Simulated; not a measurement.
# Au12In4, a composed functional: a self-consistent calculation at fixed positions

Program: an electronic-structure code (development build), plane waves with its own PAW datasets. The cell is strained, with displaced atoms. It was generated, and needn't be a real material.

## Input

Lengths are in Å, energies in eV and positions fractional. Keys for the starting density, mixing and convergence are left out.

```yaml
crystal:
  lattice:
    - [5.988402, 4.860853, -0.006539]
    - [-5.974767, 4.844005, 0.002894]
    - [-0.004157, -0.001985, 5.29449]
  atoms:
    - { symbol: Au, position: [0.244381, 0.25198, 0.666922] }
    - { symbol: Au, position: [0.760531, 0.755104, 0.66144] }
    - { symbol: Au, position: [0.74194, 0.252384, 0.330811] }
    - { symbol: Au, position: [0.257192, 0.744614, 0.327358] }
    - { symbol: In, position: [0.004511, 0.994486, 0.321471] }
    - { symbol: In, position: [0.502168, 0.49682, 0.33659] }
    - { symbol: In, position: [0.496367, 0.992216, 0.664201] }
    - { symbol: In, position: [0.009752, 0.501768, 0.675979] }
    - { symbol: Au, position: [0.613186, 0.3755, 0.837224] }
    - { symbol: Au, position: [0.120725, 0.875611, 0.818611] }
    - { symbol: Au, position: [0.87554, 0.124084, 0.82938] }
    - { symbol: Au, position: [0.381812, 0.627506, 0.827281] }
    - { symbol: Au, position: [0.125863, 0.368463, 0.156336] }
    - { symbol: Au, position: [0.618395, 0.86928, 0.162682] }
    - { symbol: Au, position: [0.377555, 0.12389, 0.167692] }
    - { symbol: Au, position: [0.871993, 0.620991, 0.169523] }
kpoints:
  mp_grid: { grid: [3, 3, 4], shift: [0.0, 0.5, 0.0] }
magnetization:
  spin_polarized: false
scf:
  occupations: { method: fermi_dirac, width: 0.102 }
  lower_state_search: "off"
hamiltonian:
  pseudopotentials: { kind: paw }
  xc: { exchange: rpw86, correlation: pbe }
basis:
  ecutwfc: 420
```

## Result

- Free energy: -181333.0055 eV per cell, -11333.3128 eV per atom (its zero depends on the PAW datasets)
- Energy extrapolated to zero smearing: -181332.9218 eV per cell
- Valence electrons: 280
- k-points at the start of the run: 19
- Spin: not polarised

Electrons near each atom are the smooth valence density's integral over a sphere (radii in Å: Au 1.40, In 1.40). The spheres may overlap, only waves up to 11 Å⁻¹ are summed, and the values aren't ionic charges.

| Atom | Electrons |
|---|---|
| Au 1 | 17.81 |
| Au 2 | 17.80 |
| Au 3 | 17.78 |
| Au 4 | 17.80 |
| In 5 | 11.42 |
| In 6 | 11.45 |
| In 7 | 11.43 |
| In 8 | 11.42 |
| Au 9 | 17.79 |
| Au 10 | 17.81 |
| Au 11 | 17.79 |
| Au 12 | 17.82 |
| Au 13 | 17.79 |
| Au 14 | 17.80 |
| Au 15 | 17.81 |
| Au 16 | 17.79 |

Long-wave Fourier components of the smooth valence density, as its integral over the cell times exp(-iG·r), in electrons:

| h k l | d, Å | Re | Im |
|---|---|---|---|
| 1 0 0 | 7.547 | -1.95 | -1.45 |
| 0 1 0 | 7.526 | -0.41 | 0.82 |
| 1 -1 0 | 5.982 | 2.64 | 0.26 |
| 0 0 1 | 5.295 | 11.3 | 0.81 |
| 1 1 0 | 4.852 | 0.12 | -0.03 |
| 1 0 -1 | 4.338 | -1.85 | -2.82 |
| 0 1 1 | 4.331 | -1.48 | -1.40 |
| 1 0 1 | 4.331 | 1.32 | 3.38 |
| 0 1 -1 | 4.330 | -0.08 | -2.96 |
| 1 -1 -1 | 3.968 | 2.45 | -17.3 |
| 1 -1 1 | 3.961 | -2.16 | 20.2 |
| 2 0 0 | 3.774 | -14.5 | -0.58 |
| 0 2 0 | 3.763 | -20.9 | 2.31 |
| 2 -1 0 | 3.692 | 5.70 | 0.35 |

This state isn't known to be the ground state.
